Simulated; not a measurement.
# Al2BO6, r2SCAN: a self-consistent calculation at fixed positions

Program: an electronic-structure code (development build), plane waves with its own PAW datasets. The cell is a crystal's, with a point defect. It was generated, and needn't be a real material.

## Input

Lengths are in Å, energies in eV and positions fractional. Keys for the starting density, mixing and convergence are left out.

```yaml
crystal:
  lattice:
    - [4.418295, 0.028857, -0.160412]
    - [-2.184156, 3.863714, 0.061255]
    - [-2.365464, 1.255825, 4.562543]
  atoms:
    - { symbol: Al, position: [0.032286, 0.029508, 0.00543] }
    - { symbol: Al, position: [0.527837, 0.520717, 0.513414] }
    - { symbol: B, position: [0.240863, 0.719602, 0.781992] }
    - { symbol: O, position: [0.949626, 0.78387, 0.719216] }
    - { symbol: O, position: [0.206991, 0.419043, 0.746263] }
    - { symbol: O, position: [0.561662, 0.075902, 0.73348] }
    - { symbol: O, position: [0.049307, 0.254107, 0.219796] }
    - { symbol: O, position: [0.733448, 0.534284, 0.261392] }
    - { symbol: O, position: [0.403905, 0.905903, 0.220779] }
kpoints:
  mp_grid: { grid: [5, 5, 4], shift: [0.5, 0.5, 0.0] }
magnetization:
  spin_polarized: false
scf:
  occupations: { method: fermi_dirac }
  lower_state_search: "off"
hamiltonian:
  pseudopotentials: { kind: paw }
  xc: r2scan
basis:
  ecutwfc: 500
```

## Result

- Free energy: -4649.4541 eV per cell, -516.6060 eV per atom (its zero depends on the PAW datasets)
- Energy extrapolated to zero smearing: -4649.3504 eV per cell
- Valence electrons: 45
- k-points at the start of the run: 51
- Spin: not polarised

Electrons near each atom are the smooth valence density's integral over a sphere (radii in Å: Al 1.40, B 1.15, O 0.95). The spheres may overlap, only waves up to 11 Å⁻¹ are summed, and the values aren't ionic charges.

| Atom | Electrons |
|---|---|
| Al 1 | 4.54 |
| Al 2 | 3.89 |
| B 3 | 5.16 |
| O 4 | 6.09 |
| O 5 | 6.01 |
| O 6 | 5.87 |
| O 7 | 5.54 |
| O 8 | 5.45 |
| O 9 | 5.69 |

Long-wave Fourier components of the smooth valence density, as its integral over the cell times exp(-iG·r), in electrons:

| h k l | d, Å | Re | Im |
|---|---|---|---|
| 0 0 1 | 4.480 | 0.24 | 2.09 |
| 0 1 0 | 3.735 | 0.11 | 0.42 |
| 1 -1 -1 | 3.726 | -0.64 | 2.78 |
| 1 0 0 | 3.639 | 1.68 | -2.27 |
| 1 0 -1 | 3.446 | -2.14 | -3.36 |
| 0 1 1 | 3.345 | -0.70 | 0.41 |
| 1 -1 0 | 3.236 | -3.23 | 0.16 |
| 1 -1 -2 | 2.597 | 3.17 | -1.11 |
| 0 1 -1 | 2.551 | 2.39 | -2.20 |
| 1 0 1 | 2.451 | 2.29 | -0.27 |
| 1 0 -2 | 2.279 | -0.15 | 2.22 |
| 1 1 0 | 2.242 | -7.34 | -1.04 |
| 0 0 2 | 2.240 | -20.7 | -4.01 |
| 1 -2 -1 | 2.218 | -12.0 | 1.06 |

This state isn't known to be the ground state.
